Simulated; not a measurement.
# Cu2Sb2, a composed functional +U: a self-consistent calculation at fixed positions

Program: an electronic-structure code (development build), plane waves with its own PAW datasets. The cell is a known structure type with other elements put in, at an estimated volume. It was generated, and needn't be a real material.

## Input

Lengths are in Å, energies in eV and positions fractional. Keys for the starting density, mixing and convergence are left out.

```yaml
crystal:
  lattice:
    - [3.059302, 0.0, 0.0]
    - [0.0, 3.967881, 0.0]
    - [0.0, 0.0, 6.74501]
  atoms:
    - { symbol: Cu, position: [0.25, 0.75, 0.4527] }
    - { symbol: Cu, position: [0.75, 0.25, 0.5473] }
    - { symbol: Sb, position: [0.25, 0.25, 0.2213] }
    - { symbol: Sb, position: [0.75, 0.75, 0.7787] }
kpoints:
  mp_grid: { grid: [6, 5, 3], shift: [0.5, 0.5, 0.5] }
magnetization:
  spin_polarized: false
scf:
  occupations: { method: fermi_dirac }
  lower_state_search: "off"
hamiltonian:
  pseudopotentials: { kind: paw }
  xc:
    exchange: { pbe: { weight: 1.0, kappa: 0.507, mu: 0.1366 } }
    correlation: { pbe: { weight: 1.0, beta: 0.0335 } }
  hubbard:
    projectors: all-electron-ortho-atomic
    sites: [{ species: Cu, l: d, u_eff: 2.2 }]
basis:
  ecutwfc: 420
```

## Result

- Free energy: -26039.4840 eV per cell, -6509.8710 eV per atom (its zero depends on the PAW datasets)
- Energy extrapolated to zero smearing: -26039.4507 eV per cell
- Valence electrons: 68
- k-points at the start of the run: 18
- Spin: not polarised

Electrons near each atom are the smooth valence density's integral over a sphere (radii in Å: Cu 1.40, Sb 1.40). The spheres may overlap, only waves up to 11 Å⁻¹ are summed, and the values aren't ionic charges.

| Atom | Electrons |
|---|---|
| Cu 1 | 18.85 |
| Cu 2 | 18.85 |
| Sb 3 | 13.16 |
| Sb 4 | 13.16 |

Eigenvalues of the Hubbard occupation matrices (for one spin):

- Cu 1 3d: 0.96 0.98 0.98 0.98 0.99
- Cu 2 3d: 0.96 0.98 0.98 0.98 0.99

Long-wave Fourier components of the smooth valence density, as its integral over the cell times exp(-iG·r), in electrons:

| h k l | d, Å | Re | Im |
|---|---|---|---|
| 0 0 1 | 6.745 | -29.5 | 0.00 |
| 0 1 1 | 3.420 | -10.2 | 0.00 |
| 0 1 -1 | 3.420 | 10.2 | 0.00 |
| 0 0 2 | 3.373 | 7.23 | 0.00 |
| 1 0 1 | 2.786 | -24.6 | 0.00 |
| 1 0 -1 | 2.786 | 24.6 | 0.00 |
| 0 1 2 | 2.570 | -20.5 | 0.00 |
| 0 1 -2 | 2.570 | 20.5 | 0.00 |
| 1 1 0 | 2.423 | 11.5 | 0.00 |
| 1 -1 0 | 2.423 | -11.5 | 0.00 |
| 1 1 1 | 2.280 | -26.3 | 0.00 |
| 1 1 -1 | 2.280 | -26.3 | 0.00 |
| 1 -1 1 | 2.280 | 26.3 | 0.00 |
| 1 -1 -1 | 2.280 | 26.3 | 0.00 |

This state isn't known to be the ground state.
